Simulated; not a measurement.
# Cs2Zr2Ni2Se6, revPBE: a self-consistent calculation at fixed positions

Program: an electronic-structure code (development build), plane waves with its own PAW datasets. The cell is a known structure type with other elements put in, then strained and with its atoms displaced. It was generated, and needn't be a real material.

## Input

Lengths are in Å, energies in eV and positions fractional. Keys for the starting density, mixing and convergence are left out.

```yaml
crystal:
  lattice:
    - [3.909205, -0.084046, -0.010264]
    - [2.12516, -8.049891, 0.018291]
    - [0.026863, 0.030209, -10.440235]
  atoms:
    - { symbol: Cs, position: [0.742918, 0.507694, 0.749118] }
    - { symbol: Cs, position: [0.245912, 0.490686, 0.248668] }
    - { symbol: Zr, position: [0.997253, 0.000983, 0.998512] }
    - { symbol: Zr, position: [0.999217, 0.994936, 0.500006] }
    - { symbol: Ni, position: [0.466407, 0.072704, 0.751295] }
    - { symbol: Ni, position: [0.535185, 0.929971, 0.247914] }
    - { symbol: Se, position: [0.382343, 0.228519, 0.94988] }
    - { symbol: Se, position: [0.608746, 0.77333, 0.451014] }
    - { symbol: Se, position: [0.63119, 0.76966, 0.047384] }
    - { symbol: Se, position: [0.388567, 0.234028, 0.548455] }
    - { symbol: Se, position: [0.073542, 0.883275, 0.747101] }
    - { symbol: Se, position: [0.93348, 0.115319, 0.246922] }
kpoints:
  mp_grid: { grid: [5, 3, 2], shift: [0.5, 0.0, 0.0] }
magnetization:
  spin_polarized: false
scf:
  occupations: { method: cold, width: 0.0143 }
  lower_state_search: "off"
hamiltonian:
  pseudopotentials: { kind: paw }
  xc: revpbe
basis:
  ecutwfc: 420
```

## Result

- Free energy: -64272.2464 eV per cell, -5356.0205 eV per atom (its zero depends on the PAW datasets)
- Energy extrapolated to zero smearing: -64272.2463 eV per cell
- Valence electrons: 174
- k-points at the start of the run: 16
- Spin: not polarised

Electrons near each atom are the smooth valence density's integral over a sphere (radii in Å: Cs 1.40, Zr 1.40, Ni 1.38, Se 1.40). The spheres may overlap, only waves up to 11 Å⁻¹ are summed, and the values aren't ionic charges.

| Atom | Electrons |
|---|---|
| Cs 1 | 6.71 |
| Cs 2 | 6.72 |
| Zr 3 | 9.88 |
| Zr 4 | 9.89 |
| Ni 5 | 17.53 |
| Ni 6 | 17.53 |
| Se 7 | 15.13 |
| Se 8 | 15.13 |
| Se 9 | 15.11 |
| Se 10 | 15.08 |
| Se 11 | 15.12 |
| Se 12 | 15.12 |

Long-wave Fourier components of the smooth valence density, as its integral over the cell times exp(-iG·r), in electrons:

| h k l | d, Å | Re | Im |
|---|---|---|---|
| 0 0 1 | 10.440 | 0.41 | 0.32 |
| 0 1 0 | 8.002 | 67.3 | -0.04 |
| 0 1 -1 | 6.370 | -11.4 | -0.25 |
| 0 1 1 | 6.333 | 12.4 | -0.75 |
| 0 0 2 | 5.220 | -8.43 | -0.75 |
| 0 1 -2 | 4.384 | -15.9 | 0.67 |
| 0 1 2 | 4.360 | -15.5 | 0.47 |
| 0 2 0 | 4.001 | -3.09 | 1.06 |
| 1 1 0 | 3.833 | -28.8 | 1.32 |
| 1 0 0 | 3.758 | -28.9 | 0.41 |
| 0 2 -1 | 3.744 | -3.02 | -1.52 |
| 0 2 1 | 3.729 | 3.59 | -3.01 |
| 1 1 1 | 3.603 | -16.7 | 0.83 |
| 1 1 -1 | 3.594 | 13.3 | -0.61 |

This state isn't known to be the ground state.
